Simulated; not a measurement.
# Tl2Ga2Se3, PBE: a self-consistent calculation at fixed positions

Program: an electronic-structure code (development build), plane waves with its own PAW datasets. The cell is a crystal's, with a point defect. It was generated, and needn't be a real material.

## Input

Lengths are in Å, energies in eV and positions fractional. Keys for the starting density, mixing and convergence are left out.

```yaml
crystal:
  lattice:
    - [0.09469, -0.146925, 6.651177]
    - [4.176616, -4.184159, 3.477196]
    - [3.925244, 4.027476, -3.358365]
  atoms:
    - { symbol: Tl, position: [0.247531, 0.003552, 0.006511] }
    - { symbol: Tl, position: [0.750821, 0.993709, 0.996447] }
    - { symbol: Ga, position: [0.745939, 0.498205, 0.496633] }
    - { symbol: Ga, position: [0.25646, 0.494168, 0.5052] }
    - { symbol: Se, position: [0.657875, 0.499592, 0.822841] }
    - { symbol: Se, position: [0.338094, 0.49503, 0.172513] }
    - { symbol: Se, position: [0.850185, 0.819404, 0.497045] }
kpoints:
  mp_grid: { grid: [4, 3, 3], shift: [0.5, 0.5, 0.0] }
magnetization:
  spin_polarized: false
scf:
  occupations: { method: fermi_dirac }
  lower_state_search: "off"
hamiltonian:
  pseudopotentials: { kind: paw }
  xc: pbe
basis:
  ecutwfc: 420
```

## Result

- Free energy: -46863.2961 eV per cell, -6694.7566 eV per atom (its zero depends on the PAW datasets)
- Energy extrapolated to zero smearing: -46863.2495 eV per cell
- Valence electrons: 100
- k-points at the start of the run: 18
- Spin: not polarised

Electrons near each atom are the smooth valence density's integral over a sphere (radii in Å: Tl 1.40, Ga 1.40, Se 1.40). The spheres may overlap, only waves up to 11 Å⁻¹ are summed, and the values aren't ionic charges.

| Atom | Electrons |
|---|---|
| Tl 1 | 11.11 |
| Tl 2 | 11.11 |
| Ga 3 | 11.86 |
| Ga 4 | 11.97 |
| Se 5 | 15.01 |
| Se 6 | 15.00 |
| Se 7 | 14.97 |

Long-wave Fourier components of the smooth valence density, as its integral over the cell times exp(-iG·r), in electrons:

| h k l | d, Å | Re | Im |
|---|---|---|---|
| 0 1 0 | 5.821 | -24.2 | 12.1 |
| 0 0 1 | 5.605 | -3.07 | -0.14 |
| 1 1 -1 | 5.240 | -7.58 | -12.5 |
| 1 1 0 | 5.207 | 7.86 | 12.6 |
| 1 0 -1 | 5.068 | 6.62 | -11.0 |
| 1 0 0 | 5.018 | -7.15 | 11.0 |
| 0 1 1 | 4.048 | 21.3 | -11.6 |
| 0 1 -1 | 4.027 | 21.5 | -10.5 |
| 2 1 -1 | 3.322 | 0.68 | -1.71 |
| 1 2 -1 | 3.280 | 23.1 | 0.95 |
| 1 2 0 | 3.277 | -24.2 | -1.36 |
| 1 1 -2 | 3.168 | -27.6 | 10.0 |
| 1 -1 -1 | 3.155 | -21.4 | 2.61 |
| 1 1 1 | 3.146 | 26.4 | -8.67 |

This state isn't known to be the ground state.
